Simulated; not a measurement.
# C5SSnF10, r2SCAN: a self-consistent calculation at fixed positions

Program: an electronic-structure code (development build), plane waves with its own PAW datasets. The system is an isolated atom, molecule or cluster in a periodic box.

## Input

Lengths are in Å, energies in eV and positions fractional. Keys for the starting density, mixing and convergence are left out.

```yaml
crystal:
  lattice:
    - [14.371063, 0.0, 0.0]
    - [0.0, 12.70695, 0.0]
    - [0.0, 0.0, 12.980797]
  atoms:
    - { symbol: C, position: [0.337962656, 0.478286611, 0.450339922] }
    - { symbol: S, position: [0.307223185, 0.451824057, 0.58578038] }
    - { symbol: C, position: [0.416104635, 0.37581134, 0.600943122] }
    - { symbol: C, position: [0.472014547, 0.383001009, 0.523651798] }
    - { symbol: C, position: [0.438526265, 0.451618783, 0.434259557] }
    - { symbol: Sn, position: [0.52178579, 0.588511497, 0.424600025] }
    - { symbol: C, position: [0.666621283, 0.54244061, 0.403015184] }
    - { symbol: F, position: [0.316672686, 0.576217531, 0.428937751] }
    - { symbol: F, position: [0.283804871, 0.416263447, 0.390640788] }
    - { symbol: F, position: [0.42984444, 0.320972201, 0.685799118] }
    - { symbol: F, position: [0.553479806, 0.333201255, 0.517282521] }
    - { symbol: F, position: [0.4480371, 0.397176228, 0.347723021] }
    - { symbol: F, position: [0.483554511, 0.679027799, 0.314200882] }
    - { symbol: F, position: [0.514201705, 0.667878591, 0.554801347] }
    - { symbol: F, position: [0.671848164, 0.439521269, 0.392239826] }
    - { symbol: F, position: [0.700195239, 0.58968769, 0.319060847] }
    - { symbol: F, position: [0.716195129, 0.569253203, 0.482712362] }
kpoints:
  mp_grid: { grid: [1, 1, 1], shift: [0.0, 0.0, 0.0] }
magnetization:
  spin_polarized: false
scf:
  occupations: { method: gaussian, width: 0.1371 }
  lower_state_search: "off"
hamiltonian:
  pseudopotentials: { kind: paw }
  xc: r2scan
basis:
  ecutwfc: 500
```

## Result

- Free energy: -16291.3898 eV per cell, -958.3170 eV per atom (its zero depends on the PAW datasets)
- Energy extrapolated to zero smearing: -16291.3898 eV per cell
- Valence electrons: 110
- k-points at the start of the run: 1
- Spin: not polarised

Electrons near each atom are the smooth valence density's integral over a sphere (radii in Å: C 1.06, S 1.32, Sn 1.40, F 0.96). The spheres may overlap, only waves up to 11 Å⁻¹ are summed, and the values aren't ionic charges.

| Atom | Electrons |
|---|---|
| C 1 | 5.39 |
| S 2 | 5.60 |
| C 3 | 5.02 |
| C 4 | 5.17 |
| C 5 | 5.01 |
| Sn 6 | 12.67 |
| C 7 | 5.84 |
| F 8 | 6.92 |
| F 9 | 6.87 |
| F 10 | 6.87 |
| F 11 | 6.86 |
| F 12 | 6.90 |
| F 13 | 6.72 |
| F 14 | 6.70 |
| F 15 | 6.91 |
| F 16 | 6.89 |
| F 17 | 6.93 |

Long-wave Fourier components of the smooth valence density, as its integral over the cell times exp(-iG·r), in electrons:

| h k l | d, Å | Re | Im |
|---|---|---|---|
| 1 0 0 | 14.371 | -74.4 | -4.22 |
| 0 0 1 | 12.981 | -83.5 | -26.5 |
| 0 1 0 | 12.707 | -82.3 | -0.82 |
| 1 0 1 | 9.633 | 64.0 | 17.8 |
| 1 0 -1 | 9.633 | 47.8 | -11.2 |
| 1 1 0 | 9.519 | 39.5 | 3.72 |
| 1 -1 0 | 9.519 | 64.0 | 1.59 |
| 0 1 1 | 9.080 | 77.5 | 24.6 |
| 0 1 -1 | 9.080 | 50.4 | -23.4 |
| 1 1 1 | 7.676 | -50.1 | -16.3 |
| 1 1 -1 | 7.676 | -15.0 | 9.08 |
| 1 -1 1 | 7.676 | -42.7 | -16.1 |
| 1 -1 -1 | 7.676 | -52.3 | 11.8 |
| 2 0 0 | 7.186 | 14.6 | 7.75 |

This state isn't known to be the ground state.
